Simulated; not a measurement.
# Li2Mn4O8, r2SCAN: a self-consistent calculation at fixed positions

Program: an electronic-structure code (development build), plane waves with its own PAW datasets. The cell matches entry 1513962 of the Crystallography Open Database, at 1.008 times its volume per atom.

## Input

Lengths are in Å, energies in eV and positions fractional. Keys for the starting density, mixing and convergence are left out.

```yaml
crystal:
  lattice:
    - [0.0, 4.13403902, 4.13403902]
    - [4.13403902, 0.0, 4.13403902]
    - [4.13403902, 4.13403902, 0.0]
  atoms:
    - { symbol: Li, position: [0.125, 0.125, 0.125] }
    - { symbol: Li, position: [0.875, 0.875, 0.875] }
    - { symbol: Mn, position: [0.5, 0.5, 0.5] }
    - { symbol: Mn, position: [0.0, 0.5, 0.5] }
    - { symbol: Mn, position: [0.5, 0.5, 0.0] }
    - { symbol: Mn, position: [0.5, 0.0, 0.5] }
    - { symbol: O, position: [0.261, 0.261, 0.261] }
    - { symbol: O, position: [0.283, 0.739, 0.739] }
    - { symbol: O, position: [0.261, 0.261, 0.717] }
    - { symbol: O, position: [0.739, 0.283, 0.739] }
    - { symbol: O, position: [0.717, 0.261, 0.261] }
    - { symbol: O, position: [0.739, 0.739, 0.739] }
    - { symbol: O, position: [0.261, 0.717, 0.261] }
    - { symbol: O, position: [0.739, 0.739, 0.283] }
kpoints:
  mp_grid: { grid: [4, 4, 4], shift: [0.0, 0.0, 0.0] }
magnetization:
  spin_polarized: false
scf:
  occupations: { method: fermi_dirac }
  lower_state_search: "off"
hamiltonian:
  pseudopotentials: { kind: paw }
  xc: r2scan
basis:
  ecutwfc: 500
```

## Result

- Free energy: -20576.0566 eV per cell, -1469.7183 eV per atom (its zero depends on the PAW datasets)
- Energy extrapolated to zero smearing: -20575.6455 eV per cell
- Valence electrons: 114
- k-points at the start of the run: 8
- Spin: not polarised

Electrons near each atom are the smooth valence density's integral over a sphere (radii in Å: Li 1.40, Mn 1.40, O 0.95). The spheres may overlap, only waves up to 11 Å⁻¹ are summed, and the values aren't ionic charges.

| Atom | Electrons |
|---|---|
| Li 1 | 3.62 |
| Li 2 | 3.62 |
| Mn 3 | 15.25 |
| Mn 4 | 15.25 |
| Mn 5 | 15.25 |
| Mn 6 | 15.25 |
| O 7 | 5.69 |
| O 8 | 5.69 |
| O 9 | 5.69 |
| O 10 | 5.69 |
| O 11 | 5.69 |
| O 12 | 5.69 |
| O 13 | 5.69 |
| O 14 | 5.69 |

Long-wave Fourier components of the smooth valence density, as its integral over the cell times exp(-iG·r), in electrons:

| h k l | d, Å | Re | Im |
|---|---|---|---|
| 0 0 1 | 4.774 | -26.2 | 0.00 |
| 0 1 0 | 4.774 | -26.2 | 0.00 |
| 1 0 0 | 4.774 | -26.2 | 0.00 |
| 1 1 1 | 4.774 | 26.2 | 0.00 |
| 1 2 1 | 2.923 | -4.39 | 0.00 |
| 2 1 1 | 2.923 | -4.39 | 0.00 |
| 0 1 -1 | 2.923 | 4.39 | 0.00 |
| 1 0 -1 | 2.923 | 4.39 | 0.00 |
| 1 1 2 | 2.923 | -4.39 | 0.00 |
| 1 -1 0 | 2.923 | 4.39 | 0.00 |
| 0 1 2 | 2.493 | -19.4 | 0.00 |
| 0 2 1 | 2.493 | -19.4 | 0.00 |
| 1 0 2 | 2.493 | -19.4 | 0.00 |
| 1 1 -1 | 2.493 | 19.4 | 0.00 |

This state isn't known to be the ground state.
